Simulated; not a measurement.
# Pr4O4I4, PBE +U: a self-consistent calculation at fixed positions

Program: an electronic-structure code (development build), plane waves with its own PAW datasets. The cell is strained, with displaced atoms. It was generated, and needn't be a real material.

## Input

Lengths are in Å, energies in eV and positions fractional. Keys for the starting density, mixing and convergence are left out.

```yaml
crystal:
  lattice:
    - [8.22326, -0.036116, -0.067157]
    - [-0.018058, 4.141431, 0.042535]
    - [4.036338, 0.077318, 9.052513]
  atoms:
    - { symbol: Pr, position: [0.451637, 0.452264, 0.146071] }
    - { symbol: Pr, position: [0.919659, 0.504151, 0.150528] }
    - { symbol: Pr, position: [0.312503, 0.030633, 0.861107] }
    - { symbol: Pr, position: [0.808841, 0.014157, 0.887326] }
    - { symbol: O, position: [0.97876, 0.977502, 0.007763] }
    - { symbol: O, position: [0.509098, 0.983301, 0.990768] }
    - { symbol: O, position: [0.246634, 0.533512, 0.004006] }
    - { symbol: O, position: [0.735036, 0.546343, 0.986585] }
    - { symbol: I, position: [0.20558, 0.546265, 0.644592] }
    - { symbol: I, position: [0.666214, 0.524413, 0.678135] }
    - { symbol: I, position: [0.076622, 0.97665, 0.316728] }
    - { symbol: I, position: [0.595551, 0.033068, 0.306889] }
kpoints:
  mp_grid: { grid: [3, 4, 2], shift: [0.0, 0.0, 0.5] }
magnetization:
  spin_polarized: false
scf:
  occupations: { method: cold, width: 0.0251 }
hamiltonian:
  pseudopotentials: { kind: paw }
  xc: pbe
  hubbard:
    projectors: atomic
    sites: [{ species: Pr, l: f, u: 6.94, j: 0.73 }]
basis:
  ecutwfc: 420
```

## Result

- Free energy: -60067.4316 eV per cell, -5005.6193 eV per atom (its zero depends on the PAW datasets)
- Energy extrapolated to zero smearing: -60067.4316 eV per cell
- Valence electrons: 144
- k-points at the start of the run: 12
- Spin: not polarised

Electrons near each atom are the smooth valence density's integral over a sphere (radii in Å: Pr 1.40, O 0.95, I 1.40). The spheres may overlap, only waves up to 11 Å⁻¹ are summed, and the values aren't ionic charges.

| Atom | Electrons |
|---|---|
| Pr 1 | 10.39 |
| Pr 2 | 10.33 |
| Pr 3 | 10.27 |
| Pr 4 | 10.62 |
| O 5 | 5.71 |
| O 6 | 5.67 |
| O 7 | 5.61 |
| O 8 | 5.75 |
| I 9 | 15.13 |
| I 10 | 15.15 |
| I 11 | 15.16 |
| I 12 | 15.24 |

Eigenvalues of the Hubbard occupation matrices (for one spin):

- Pr 1 4f: 0.01 0.01 0.01 0.02 0.02 0.03 1.00
- Pr 2 4f: 0.01 0.01 0.01 0.02 0.02 0.03 1.00
- Pr 3 4f: 0.01 0.01 0.01 0.01 0.01 0.03 1.00
- Pr 4 4f: 0.01 0.01 0.01 0.02 0.03 0.04 1.00

Long-wave Fourier components of the smooth valence density, as its integral over the cell times exp(-iG·r), in electrons:

| h k l | d, Å | Re | Im |
|---|---|---|---|
| 0 0 1 | 9.084 | 24.7 | -4.20 |
| 1 0 0 | 7.537 | -4.11 | 3.28 |
| 1 0 1 | 7.445 | 2.16 | 1.53 |
| 1 0 -1 | 4.915 | -3.99 | 10.3 |
| 1 0 2 | 4.838 | 0.56 | 0.06 |
| 0 0 2 | 4.542 | -13.7 | -3.66 |
| 0 1 0 | 4.141 | 0.70 | 4.37 |
| 2 0 1 | 4.111 | -0.88 | -10.8 |
| 0 1 1 | 3.797 | -0.04 | -22.0 |
| 2 0 0 | 3.768 | -5.79 | -18.1 |
| 0 1 -1 | 3.739 | 10.5 | 18.9 |
| 2 0 2 | 3.723 | -3.95 | 21.8 |
| 1 -1 0 | 3.654 | 2.03 | -4.29 |
| 1 1 1 | 3.620 | 2.46 | -0.72 |

This state isn't known to be the ground state.
